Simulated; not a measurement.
# Ca7F2Hf3, a composed functional: a self-consistent calculation at fixed positions

Program: an electronic-structure code (development build), plane waves with its own PAW datasets. The cell is a known structure type with other elements put in, at an estimated volume, with no exact symmetry. It was generated, and needn't be a real material.

## Input

Lengths are in Å, energies in eV and positions fractional. Keys for the starting density, mixing and convergence are left out.

```yaml
crystal:
  lattice:
    - [4.8209236, -0.01148459, -0.0179811]
    - [2.43947952, -12.12394498, -0.01843203]
    - [0.01790776, -0.00372149, -4.79419923]
  atoms:
    - { symbol: Ca, position: [0.01801, 0.995252, 0.015861] }
    - { symbol: F, position: [0.111512, 0.804271, 0.005939] }
    - { symbol: F, position: [0.90256, 0.19846, 0.990617] }
    - { symbol: Ca, position: [0.409099, 0.202484, 0.02749] }
    - { symbol: Ca, position: [0.597819, 0.806534, 0.993067] }
    - { symbol: Ca, position: [0.206428, 0.597065, 0.002321] }
    - { symbol: Ca, position: [0.81225, 0.39688, 0.986233] }
    - { symbol: Hf, position: [0.310435, 0.417378, 0.526947] }
    - { symbol: Hf, position: [0.707664, 0.591162, 0.500444] }
    - { symbol: Hf, position: [0.492129, 0.998379, 0.492462] }
    - { symbol: Ca, position: [0.10664, 0.801887, 0.509601] }
    - { symbol: Ca, position: [0.882121, 0.20441, 0.500759] }
kpoints:
  mp_grid: { grid: [4, 2, 4], shift: [0.5, 0.0, 0.5] }
magnetization:
  spin_polarized: false
scf:
  occupations: { method: fermi_dirac }
  lower_state_search: "off"
hamiltonian:
  pseudopotentials: { kind: paw }
  xc: { exchange: r2scan, correlation: pbesol }
basis:
  ecutwfc: 500
```

## Result

- Free energy: -61632.0702 eV per cell, -5136.0058 eV per atom (its zero depends on the PAW datasets)
- Energy extrapolated to zero smearing: -61631.7779 eV per cell
- Valence electrons: 162
- k-points at the start of the run: 16
- Spin: not polarised

Electrons near each atom are the smooth valence density's integral over a sphere (radii in Å: Ca 1.40, F 0.96, Hf 1.40). The spheres may overlap, only waves up to 11 Å⁻¹ are summed, and the values aren't ionic charges.

| Atom | Electrons |
|---|---|
| Ca 1 | 8.59 |
| F 2 | 6.80 |
| F 3 | 6.79 |
| Ca 4 | 8.54 |
| Ca 5 | 8.57 |
| Ca 6 | 8.56 |
| Ca 7 | 8.57 |
| Hf 8 | 23.84 |
| Hf 9 | 23.81 |
| Hf 10 | 23.82 |
| Ca 11 | 8.56 |
| Ca 12 | 8.54 |

Long-wave Fourier components of the smooth valence density, as its integral over the cell times exp(-iG·r), in electrons:

| h k l | d, Å | Re | Im |
|---|---|---|---|
| 0 1 0 | 12.118 | -7.47 | 1.08 |
| 0 2 0 | 6.059 | 21.2 | 1.52 |
| 0 0 1 | 4.794 | -30.0 | 2.17 |
| 1 1 0 | 4.732 | -8.13 | -1.05 |
| 1 0 0 | 4.724 | -14.3 | -1.21 |
| 0 1 1 | 4.460 | 15.3 | -6.73 |
| 0 1 -1 | 4.456 | 13.6 | 4.14 |
| 1 2 0 | 4.149 | 1.77 | -4.92 |
| 1 -1 0 | 4.131 | 0.78 | -2.02 |
| 0 3 0 | 4.039 | 1.69 | 3.16 |
| 0 2 1 | 3.762 | -39.9 | 2.23 |
| 0 2 -1 | 3.757 | -31.6 | 1.21 |
| 1 3 0 | 3.426 | -47.1 | 3.08 |
| 1 -2 0 | 3.410 | -48.4 | -2.80 |

This state isn't known to be the ground state.
